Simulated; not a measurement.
# Ge8Mo4, a composed functional: a self-consistent calculation at fixed positions

Program: an electronic-structure code (development build), plane waves with its own PAW datasets. The cell is a slab in vacuum. It was generated, and needn't be a real material.

## Input

Lengths are in Å, energies in eV and positions fractional. Keys for the starting density, mixing and convergence are left out.

```yaml
crystal:
  lattice:
    - [3.503678, 0.0, 0.0]
    - [-0.019628, 15.466647, 0.0]
    - [0.0, 0.0, 20.35605794]
  atoms:
    - { symbol: Ge, position: [0.241749, 0.223249, 0.50711418] }
    - { symbol: Ge, position: [0.79871, 0.639013, 0.46532535] }
    - { symbol: Ge, position: [0.271321, 0.523613, 0.43969299] }
    - { symbol: Ge, position: [0.739799, 0.282276, 0.58243389] }
    - { symbol: Mo, position: [0.181632, 0.39013, 0.52209847] }
    - { symbol: Mo, position: [0.728614, 0.889951, 0.52828279] }
    - { symbol: Mo, position: [0.281675, 0.610909, 0.56344903] }
    - { symbol: Mo, position: [0.691608, 0.116479, 0.57035393] }
    - { symbol: Ge, position: [0.206481, 0.771638, 0.49364408] }
    - { symbol: Ge, position: [0.791888, 0.157238, 0.41756611] }
    - { symbol: Ge, position: [0.270338, 0.008317, 0.48838091] }
    - { symbol: Ge, position: [0.754607, 0.393601, 0.43835966] }
kpoints:
  mp_grid: { grid: [5, 2, 1], shift: [0.0, 0.0, 0.0] }
magnetization:
  spin_polarized: false
scf:
  occupations: { method: fermi_dirac, width: 0.0162 }
  lower_state_search: "off"
hamiltonian:
  pseudopotentials: { kind: paw }
  xc: { exchange: rpbe, correlation: lda }
efield:
  axis: 3
  dipole_correction: true
  amplitude: -0.175
basis:
  ecutwfc: 420
```

## Result

- Free energy: -54717.7103 eV per cell, -4559.8092 eV per atom (its zero depends on the PAW datasets)
- Energy extrapolated to zero smearing: -54717.7005 eV per cell
- Valence electrons: 168
- k-points at the start of the run: 6
- Spin: not polarised

Electrons near each atom are the smooth valence density's integral over a sphere (radii in Å: Ge 1.40, Mo 1.40). The spheres may overlap, only waves up to 11 Å⁻¹ are summed, and the values aren't ionic charges.

| Atom | Electrons |
|---|---|
| Ge 1 | 13.22 |
| Ge 2 | 13.02 |
| Ge 3 | 13.00 |
| Ge 4 | 13.09 |
| Mo 5 | 12.79 |
| Mo 6 | 12.42 |
| Mo 7 | 12.33 |
| Mo 8 | 12.42 |
| Ge 9 | 12.89 |
| Ge 10 | 12.54 |
| Ge 11 | 12.82 |
| Ge 12 | 13.15 |

Long-wave Fourier components of the smooth valence density, as its integral over the cell times exp(-iG·r), in electrons:

| h k l | d, Å | Re | Im |
|---|---|---|---|
| 0 0 1 | 20.356 | -157 | 1.33 |
| 0 1 0 | 15.467 | -10.8 | -21.9 |
| 0 1 1 | 12.315 | 11.8 | 23.6 |
| 0 1 -1 | 12.315 | 7.55 | 12.5 |
| 0 0 2 | 10.178 | 128 | -1.74 |
| 0 1 2 | 8.502 | -10.2 | -18.4 |
| 0 1 -2 | 8.502 | -2.41 | 2.55 |
| 0 2 0 | 7.733 | -7.52 | -13.0 |
| 0 2 1 | 7.229 | 5.24 | 3.04 |
| 0 2 -1 | 7.229 | 8.10 | 18.0 |
| 0 0 3 | 6.785 | -88.4 | 0.85 |
| 0 1 3 | 6.214 | 6.30 | 9.37 |
| 0 1 -3 | 6.214 | -3.93 | -19.1 |
| 0 2 2 | 6.158 | -1.84 | 9.16 |

This state isn't known to be the ground state.
